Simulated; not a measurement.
# Hg4Br4S4Cu4, a composed functional: a self-consistent calculation at fixed positions

Program: an electronic-structure code (development build), plane waves with its own PAW datasets. The cell is a slab in vacuum. It was generated, and needn't be a real material.

## Input

Lengths are in Å, energies in eV and positions fractional. Keys for the starting density, mixing and convergence are left out.

```yaml
crystal:
  lattice:
    - [10.961354, 0.0, 0.0]
    - [0.001322, 9.52765, 0.0]
    - [0.0, 0.0, 20.2721141]
  atoms:
    - { symbol: Hg, position: [0.327569, 0.212287, 0.47420995] }
    - { symbol: Hg, position: [0.899575, 0.783279, 0.57692535] }
    - { symbol: Br, position: [0.409851, 0.964666, 0.58070481] }
    - { symbol: Br, position: [0.825299, 0.01353, 0.47611927] }
    - { symbol: Hg, position: [0.522754, 0.481455, 0.44328562] }
    - { symbol: Hg, position: [0.112615, 0.507253, 0.53192309] }
    - { symbol: S, position: [0.511408, 0.250939, 0.43904885] }
    - { symbol: S, position: [0.542569, 0.750975, 0.4310201] }
    - { symbol: S, position: [0.112856, 0.754391, 0.52994897] }
    - { symbol: S, position: [0.139654, 0.243314, 0.5222507] }
    - { symbol: Br, position: [0.406353, 0.541089, 0.57149899] }
    - { symbol: Br, position: [0.826785, 0.448509, 0.48721264] }
    - { symbol: Cu, position: [0.668782, 0.20981, 0.51581223] }
    - { symbol: Cu, position: [0.553457, 0.79516, 0.53555935] }
    - { symbol: Cu, position: [0.098191, 0.781565, 0.41929519] }
    - { symbol: Cu, position: [0.967672, 0.201933, 0.45432128] }
kpoints:
  mp_grid: { grid: [2, 2, 1], shift: [0.0, 0.5, 0.0] }
magnetization:
  spin_polarized: false
scf:
  occupations: { method: gaussian, width: 0.1271 }
  lower_state_search: "off"
hamiltonian:
  pseudopotentials: { kind: paw }
  xc:
    exchange: { pbe: { weight: 1.0, kappa: 0.604, mu: 0.2548 } }
    correlation: pbesol
efield:
  axis: 3
  dipole_correction: true
  amplitude: 0.156
basis:
  ecutwfc: 420
```

## Result

- Free energy: -96905.7699 eV per cell, -6056.6106 eV per atom (its zero depends on the PAW datasets)
- Energy extrapolated to zero smearing: -96905.6979 eV per cell
- Valence electrons: 208
- k-points at the start of the run: 2
- Spin: not polarised

Electrons near each atom are the smooth valence density's integral over a sphere (radii in Å: Hg 1.40, Br 1.40, S 1.32, Cu 1.40). The spheres may overlap, only waves up to 11 Å⁻¹ are summed, and the values aren't ionic charges.

| Atom | Electrons |
|---|---|
| Hg 1 | 18.81 |
| Hg 2 | 18.44 |
| Br 3 | 5.98 |
| Br 4 | 6.03 |
| Hg 5 | 18.66 |
| Hg 6 | 18.52 |
| S 7 | 5.70 |
| S 8 | 5.15 |
| S 9 | 5.24 |
| S 10 | 5.32 |
| Br 11 | 5.97 |
| Br 12 | 5.94 |
| Cu 13 | 18.07 |
| Cu 14 | 18.29 |
| Cu 15 | 18.08 |
| Cu 16 | 18.21 |

Long-wave Fourier components of the smooth valence density, as its integral over the cell times exp(-iG·r), in electrons:

| h k l | d, Å | Re | Im |
|---|---|---|---|
| 0 0 1 | 20.272 | -195 | -3.39 |
| 1 0 0 | 10.961 | 0.25 | -1.58 |
| 0 0 2 | 10.136 | 159 | 6.39 |
| 1 0 1 | 9.642 | -4.25 | 1.69 |
| 1 0 -1 | 9.642 | 5.12 | 0.08 |
| 0 1 0 | 9.528 | -9.77 | -0.43 |
| 0 1 1 | 8.623 | -2.77 | 6.59 |
| 0 1 -1 | 8.623 | 22.0 | 2.38 |
| 1 0 2 | 7.442 | 5.82 | -0.38 |
| 1 0 -2 | 7.442 | -10.7 | 2.29 |
| 1 1 0 | 7.191 | 6.46 | 24.4 |
| 1 -1 0 | 7.190 | 6.55 | 0.16 |
| 0 1 2 | 6.942 | 14.1 | -18.4 |
| 0 1 -2 | 6.942 | -32.0 | -11.8 |

This state isn't known to be the ground state.
